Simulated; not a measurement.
# Ir8Nd4, PBE +U: a self-consistent calculation at fixed positions

Program: an electronic-structure code (development build), plane waves with its own PAW datasets. The cell matches entry 1538594 of the Crystallography Open Database, at 0.999 times its volume per atom.

## Input

Lengths are in Å, energies in eV and positions fractional. Keys for the starting density, mixing and convergence are left out.

```yaml
crystal:
  lattice:
    - [3.80125007, 3.80125007, 7.60250014]
    - [7.60250014, 3.80125007, 3.80125007]
    - [3.80125007, 7.60250014, 3.80125007]
  atoms:
    - { symbol: Ir, position: [0.3125, 0.3125, 0.3125] }
    - { symbol: Ir, position: [0.8125, 0.8125, 0.8125] }
    - { symbol: Ir, position: [0.0625, 0.5625, 0.0625] }
    - { symbol: Ir, position: [0.5625, 0.0625, 0.5625] }
    - { symbol: Ir, position: [0.0625, 0.5625, 0.5625] }
    - { symbol: Ir, position: [0.5625, 0.0625, 0.0625] }
    - { symbol: Ir, position: [0.0625, 0.0625, 0.5625] }
    - { symbol: Ir, position: [0.5625, 0.5625, 0.0625] }
    - { symbol: Nd, position: [0.0, 0.0, 0.0] }
    - { symbol: Nd, position: [0.5, 0.5, 0.5] }
    - { symbol: Nd, position: [0.125, 0.125, 0.125] }
    - { symbol: Nd, position: [0.625, 0.625, 0.625] }
kpoints:
  mp_grid: { grid: [4, 4, 4], shift: [0.5, 0.5, 0.5] }
magnetization:
  spin_polarized: true
scf:
  occupations: { method: fermi_dirac }
hamiltonian:
  pseudopotentials: { kind: paw }
  xc: pbe
  hubbard:
    projectors: all-electron-ortho-atomic
    sites:
      - { species: Ir, l: d, u_eff: 1.39 }
      - { species: Nd, l: f, u_eff: 6.51 }
basis:
  ecutwfc: 420
```

## Result

- Free energy: -124802.7469 eV per cell, -10400.2289 eV per atom (its zero depends on the PAW datasets)
- Energy extrapolated to zero smearing: -124802.6410 eV per cell
- Valence electrons: 192
- k-points at the start of the run: 32 (the crystal's symmetry wasn't imposed)
- Spin: collinear
- Total spin moment of the cell: about 12.0 μB

Electrons near each atom are the smooth valence density's integral over a sphere (radii in Å: Ir 1.40, Nd 1.40). The spheres may overlap, only waves up to 11 Å⁻¹ are summed, and the values aren't ionic charges. The spin moments are the program's own, from other spheres that don't overlap.

| Atom | Electrons | Spin moment, μB |
|---|---|---|
| Ir 1 | 16.16 | -0.07 |
| Ir 2 | 16.16 | -0.07 |
| Ir 3 | 16.16 | -0.07 |
| Ir 4 | 16.16 | -0.07 |
| Ir 5 | 16.16 | -0.07 |
| Ir 6 | 16.16 | -0.07 |
| Ir 7 | 16.16 | -0.07 |
| Ir 8 | 16.16 | -0.07 |
| Nd 9 | 11.59 | 3.04 |
| Nd 10 | 11.59 | 3.04 |
| Nd 11 | 11.59 | 3.04 |
| Nd 12 | 11.59 | 3.04 |

Long-wave Fourier components of the smooth valence density, as its integral over the cell times exp(-iG·r), in electrons:

| h k l | d, Å | Re | Im |
|---|---|---|---|
| 2 2 2 | 4.389 | -18.3 | -18.3 |
| 0 1 1 | 4.389 | -18.3 | 18.3 |
| 1 0 1 | 4.389 | -18.3 | 18.3 |
| 1 1 0 | 4.389 | -18.3 | 18.3 |
| 0 1 -1 | 2.688 | 21.9 | 0.00 |
| 2 3 3 | 2.688 | 21.9 | 0.00 |
| 3 2 3 | 2.688 | 21.9 | 0.00 |
| 3 3 2 | 2.688 | 21.9 | 0.00 |
| 1 0 -1 | 2.688 | 21.9 | 0.00 |
| 1 -1 0 | 2.688 | 21.9 | 0.00 |
| 1 3 2 | 2.292 | 28.8 | 28.8 |
| 2 1 3 | 2.292 | 28.8 | 28.8 |
| 2 3 1 | 2.292 | 28.8 | 28.8 |
| 3 3 4 | 2.292 | 28.8 | -28.8 |

This state isn't known to be the ground state. An open f shell has many self-consistent states, and a run often ends in a higher one.
